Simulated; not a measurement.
# ZnCa2N2, a composed functional: a self-consistent calculation at fixed positions

Program: an electronic-structure code (development build), plane waves with its own PAW datasets. The cell matches entry 1005002 of the Crystallography Open Database, at 0.975 times its volume per atom.

## Input

Lengths are in Å, energies in eV and positions fractional. Keys for the starting density, mixing and convergence are left out.

```yaml
crystal:
  lattice:
    - [0.0, 3.553144, 0.0]
    - [3.553144, 0.0, 0.0]
    - [1.776572, 1.776572, -6.275535]
  atoms:
    - { symbol: Zn, position: [0.0, 0.0, 0.0] }
    - { symbol: Ca, position: [0.336, 0.336, 0.328] }
    - { symbol: Ca, position: [0.664, 0.664, 0.672] }
    - { symbol: "N", position: [0.1455, 0.1455, 0.709] }
    - { symbol: "N", position: [0.8545, 0.8545, 0.291] }
kpoints:
  mp_grid: { grid: [5, 5, 3], shift: [0.0, 0.0, 0.5] }
magnetization:
  spin_polarized: false
scf:
  occupations: { method: gaussian, width: 0.0441 }
  lower_state_search: "off"
hamiltonian:
  pseudopotentials: { kind: paw }
  xc:
    exchange: { pbe: { weight: 1.0, kappa: 0.835, mu: 0.1683 } }
    correlation: pbesol
basis:
  ecutwfc: 420
```

## Result

- Free energy: -7682.6235 eV per cell, -1536.5247 eV per atom (its zero depends on the PAW datasets)
- Energy extrapolated to zero smearing: -7682.6235 eV per cell
- Valence electrons: 42
- k-points at the start of the run: 24
- Spin: not polarised

Electrons near each atom are the smooth valence density's integral over a sphere (radii in Å: Zn 1.40, Ca 1.40, N 1.02). The spheres may overlap, only waves up to 11 Å⁻¹ are summed, and the values aren't ionic charges.

| Atom | Electrons |
|---|---|
| Zn 1 | 12.03 |
| Ca 2 | 8.64 |
| Ca 3 | 8.64 |
| N 4 | 4.82 |
| N 5 | 4.82 |

Long-wave Fourier components of the smooth valence density, as the integral over the cell of the density times exp(-iG·r), in electrons:

| h k l | d, Å | Re | Im |
|---|---|---|---|
| 0 0 1 | 6.276 | 0.39 | 0.00 |
| 0 1 0 | 3.419 | 7.33 | 0.00 |
| 0 1 1 | 3.419 | 7.33 | 0.00 |
| 1 0 0 | 3.419 | 7.33 | 0.00 |
| 1 0 1 | 3.419 | 7.33 | 0.00 |
| 0 0 2 | 3.138 | -4.56 | 0.00 |
| 0 1 2 | 2.708 | 12.4 | 0.00 |
| 0 1 -1 | 2.708 | 12.4 | 0.00 |
| 1 0 2 | 2.708 | 12.4 | 0.00 |
| 1 0 -1 | 2.708 | 12.4 | 0.00 |
| 1 1 1 | 2.513 | 22.8 | 0.00 |
| 1 -1 0 | 2.513 | 22.8 | 0.00 |
| 1 1 0 | 2.333 | 1.58 | 0.00 |
| 1 1 2 | 2.333 | 1.58 | 0.00 |

This state isn't known to be the ground state.
